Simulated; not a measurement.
# Ru2TbGe2, PBE: a self-consistent calculation at fixed positions

Program: an electronic-structure code (development build), plane waves with its own PAW datasets. The cell matches entry 1538031 of the Crystallography Open Database, at 0.992 times its volume per atom.

## Input

Lengths are in Å, energies in eV and positions fractional. Keys for the starting density, mixing and convergence are left out.

```yaml
crystal:
  lattice:
    - [-2.10494165, 2.10494165, 4.92649102]
    - [2.10494165, -2.10494165, 4.92649102]
    - [2.10494165, 2.10494165, -4.92649102]
  atoms:
    - { symbol: Ru, position: [0.75, 0.25, 0.5] }
    - { symbol: Ru, position: [0.25, 0.75, 0.5] }
    - { symbol: Tb, position: [0.0, 0.0, 0.0] }
    - { symbol: Ge, position: [0.369, 0.369, 0.0] }
    - { symbol: Ge, position: [0.631, 0.631, 0.0] }
kpoints:
  mp_grid: { grid: [5, 5, 6], shift: [0.5, 0.5, 0.0] }
magnetization:
  spin_polarized: true
scf:
  occupations: { method: fermi_dirac }
hamiltonian:
  pseudopotentials: { kind: paw }
  xc: pbe
basis:
  ecutwfc: 420
```

## Result

- Free energy: -30294.2247 eV per cell, -6058.8449 eV per atom (its zero depends on the PAW datasets)
- Energy extrapolated to zero smearing: -30294.1039 eV per cell
- Valence electrons: 79
- k-points at the start of the run: 48
- Spin: collinear
- Total spin moment of the cell: about 5.9 μB

Electrons near each atom are the smooth valence density's integral over a sphere (radii in Å: Ru 1.40, Tb 1.40, Ge 1.40). The spheres may overlap, only waves up to 11 Å⁻¹ are summed, and the values aren't ionic charges. The spin moments are the program's own, from other spheres that don't overlap.

| Atom | Electrons | Spin moment, μB |
|---|---|---|
| Ru 1 | 15.47 | 0.02 |
| Ru 2 | 15.47 | 0.02 |
| Tb 3 | 16.66 | 5.85 |
| Ge 4 | 13.60 | -0.01 |
| Ge 5 | 13.60 | -0.01 |

Long-wave Fourier components of the smooth valence density, as its integral over the cell times exp(-iG·r), in electrons:

| h k l | d, Å | Re | Im |
|---|---|---|---|
| 1 1 -1 | 4.926 | -12.9 | 0.00 |
| 0 1 0 | 3.871 | -1.29 | 0.00 |
| 0 1 -1 | 3.871 | -1.29 | 0.00 |
| 1 0 0 | 3.871 | -1.29 | 0.00 |
| 1 0 -1 | 3.871 | -1.29 | 0.00 |
| 0 0 1 | 2.977 | 11.5 | 0.00 |
| 1 -1 0 | 2.977 | 11.5 | 0.00 |
| 1 2 -2 | 2.590 | 24.0 | 0.00 |
| 1 2 -1 | 2.590 | 24.0 | 0.00 |
| 2 1 -2 | 2.590 | 24.0 | 0.00 |
| 2 1 -1 | 2.590 | 24.0 | 0.00 |
| 0 2 -1 | 2.548 | 25.0 | 0.00 |
| 1 1 0 | 2.548 | 25.0 | 0.00 |
| 1 1 -2 | 2.548 | 25.0 | 0.00 |

This state isn't known to be the ground state. An open f shell has many self-consistent states, and a run often ends in a higher one.
